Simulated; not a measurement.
# Eu2O2I, r2SCAN: a self-consistent calculation at fixed positions

Program: an electronic-structure code (development build), plane waves with its own PAW datasets. The cell is a crystal's, with a point defect. It was generated, and needn't be a real material.

## Input

Lengths are in Å, energies in eV and positions fractional. Keys for the starting density, mixing and convergence are left out.

```yaml
crystal:
  lattice:
    - [3.883085, -0.1355, 0.052598]
    - [-0.1355, 4.127499, -0.005995]
    - [0.121003, -0.013792, 9.061368]
  atoms:
    - { symbol: Eu, position: [0.986937, 0.491441, 0.120245], spin: 7.0 }
    - { symbol: Eu, position: [0.534883, 0.00649, 0.879077], spin: -7.0 }
    - { symbol: O, position: [0.00614, 0.97309, 0.983576] }
    - { symbol: O, position: [0.507793, 0.530964, 0.005871] }
    - { symbol: I, position: [0.020203, 0.537586, 0.690217] }
kpoints:
  mp_grid: { grid: [5, 5, 2], shift: [0.0, 0.0, 0.5] }
magnetization:
  spin_polarized: true
scf:
  occupations: { method: fermi_dirac, width: 0.0666 }
hamiltonian:
  pseudopotentials: { kind: paw }
  xc: r2scan
basis:
  ecutwfc: 500
```

## Result

- Free energy: -26232.9354 eV per cell, -5246.5871 eV per atom (its zero depends on the PAW datasets)
- Energy extrapolated to zero smearing: -26232.9013 eV per cell
- Valence electrons: 63
- k-points at the start of the run: 25
- Spin: collinear
- Total spin moment of the cell: about 0.3 μB

Electrons near each atom are the smooth valence density's integral over a sphere (radii in Å: Eu 1.40, O 0.95, I 1.40). The spheres may overlap, only waves up to 11 Å⁻¹ are summed, and the values aren't ionic charges. The spin moments are the program's own, from other spheres that don't overlap.

| Atom | Electrons | Spin moment, μB |
|---|---|---|
| Eu 1 | 14.99 | 6.32 |
| Eu 2 | 14.96 | -6.04 |
| O 3 | 5.79 | 0.00 |
| O 4 | 5.78 | -0.03 |
| I 5 | 15.20 | 0.01 |

Long-wave Fourier components of the smooth valence density, as the integral over the cell of the density times exp(-iG·r), in electrons:

| h k l | d, Å | Re | Im |
|---|---|---|---|
| 0 0 1 | 9.059 | 28.7 | 15.5 |
| 0 0 2 | 4.529 | 2.81 | -8.60 |
| 0 1 0 | 4.120 | -12.4 | 3.75 |
| 1 0 0 | 3.876 | 12.5 | 1.98 |
| 0 1 -1 | 3.753 | 6.99 | -5.58 |
| 0 1 1 | 3.748 | 1.44 | 5.63 |
| 1 0 1 | 3.598 | -3.67 | -0.60 |
| 1 0 -1 | 3.529 | -4.34 | 6.55 |
| 0 1 -2 | 3.050 | 5.82 | -28.0 |
| 0 1 2 | 3.046 | 8.66 | 27.6 |
| 0 0 3 | 3.020 | 5.27 | -3.79 |
| 1 0 2 | 2.984 | -9.46 | -23.5 |
| 1 -1 0 | 2.923 | -19.7 | 0.06 |
| 1 0 -2 | 2.906 | -5.14 | 25.2 |

A later search on this cell and these settings reached a state 7.6 meV per atom lower, so the state above isn't the ground state.
